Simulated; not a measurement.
# Mg2V2O6, PBE: a self-consistent calculation at fixed positions

Program: an electronic-structure code (development build), plane waves with its own PAW datasets. The cell is disordered. It was generated, and needn't be a real material.

## Input

Lengths are in Å, energies in eV and positions fractional. Keys for the starting density, mixing and convergence are left out.

```yaml
crystal:
  lattice:
    - [4.509408, 0.419453, 0.0001]
    - [-0.585623, 6.23642, -0.891656]
    - [-0.084902, 0.459212, 5.29787]
  atoms:
    - { symbol: Mg, position: [0.25912, 0.349024, 0.149905] }
    - { symbol: Mg, position: [0.559638, 0.024443, 0.614836] }
    - { symbol: V, position: [0.82877, 0.464288, 0.58095] }
    - { symbol: V, position: [0.301058, 0.825041, 0.074415] }
    - { symbol: O, position: [0.076271, 0.114019, 0.798983] }
    - { symbol: O, position: [0.772455, 0.062154, 0.042172] }
    - { symbol: O, position: [0.292399, 0.687778, 0.615887] }
    - { symbol: O, position: [0.803473, 0.800722, 0.286521] }
    - { symbol: O, position: [0.057213, 0.023656, 0.443054] }
    - { symbol: O, position: [0.732199, 0.568015, 0.042002] }
kpoints:
  mp_grid: { grid: [4, 3, 4], shift: [0.0, 0.0, 0.5] }
magnetization:
  spin_polarized: false
scf:
  occupations: { method: fermi_dirac, width: 0.0211 }
  lower_state_search: "off"
hamiltonian:
  pseudopotentials: { kind: paw }
  xc: pbe
basis:
  ecutwfc: 420
```

## Result

- Free energy: -13060.0222 eV per cell, -1306.0022 eV per atom (its zero depends on the PAW datasets)
- Energy extrapolated to zero smearing: -13060.0056 eV per cell
- Valence electrons: 82
- k-points at the start of the run: 24
- Spin: not polarised

Electrons near each atom are the smooth valence density's integral over a sphere (radii in Å: Mg 1.40, V 1.40, O 0.95). The spheres may overlap, only waves up to 11 Å⁻¹ are summed, and the values aren't ionic charges.

| Atom | Electrons |
|---|---|
| Mg 1 | 8.59 |
| Mg 2 | 8.71 |
| V 3 | 11.35 |
| V 4 | 11.36 |
| O 5 | 5.37 |
| O 6 | 5.33 |
| O 7 | 5.37 |
| O 8 | 5.32 |
| O 9 | 5.35 |
| O 10 | 5.35 |

Long-wave Fourier components of the smooth valence density, as its integral over the cell times exp(-iG·r), in electrons:

| h k l | d, Å | Re | Im |
|---|---|---|---|
| 0 1 0 | 6.318 | 7.16 | 5.27 |
| 0 0 1 | 5.311 | 0.57 | -2.04 |
| 1 0 0 | 4.529 | 3.60 | 0.14 |
| 0 1 -1 | 4.177 | -3.67 | 0.79 |
| 0 1 1 | 3.962 | 6.22 | 3.14 |
| 1 -1 0 | 3.683 | -4.61 | 0.95 |
| 1 1 0 | 3.679 | -0.31 | -10.7 |
| 1 0 -1 | 3.459 | 0.47 | -7.45 |
| 1 0 1 | 3.433 | -7.53 | -9.15 |
| 0 2 0 | 3.159 | 11.5 | 2.07 |
| 1 1 -1 | 3.079 | -4.13 | -2.06 |
| 1 -1 1 | 3.062 | 7.65 | -7.67 |
| 1 -1 -1 | 2.992 | 4.70 | 17.5 |
| 1 1 1 | 2.972 | 11.2 | 3.93 |

This state isn't known to be the ground state.
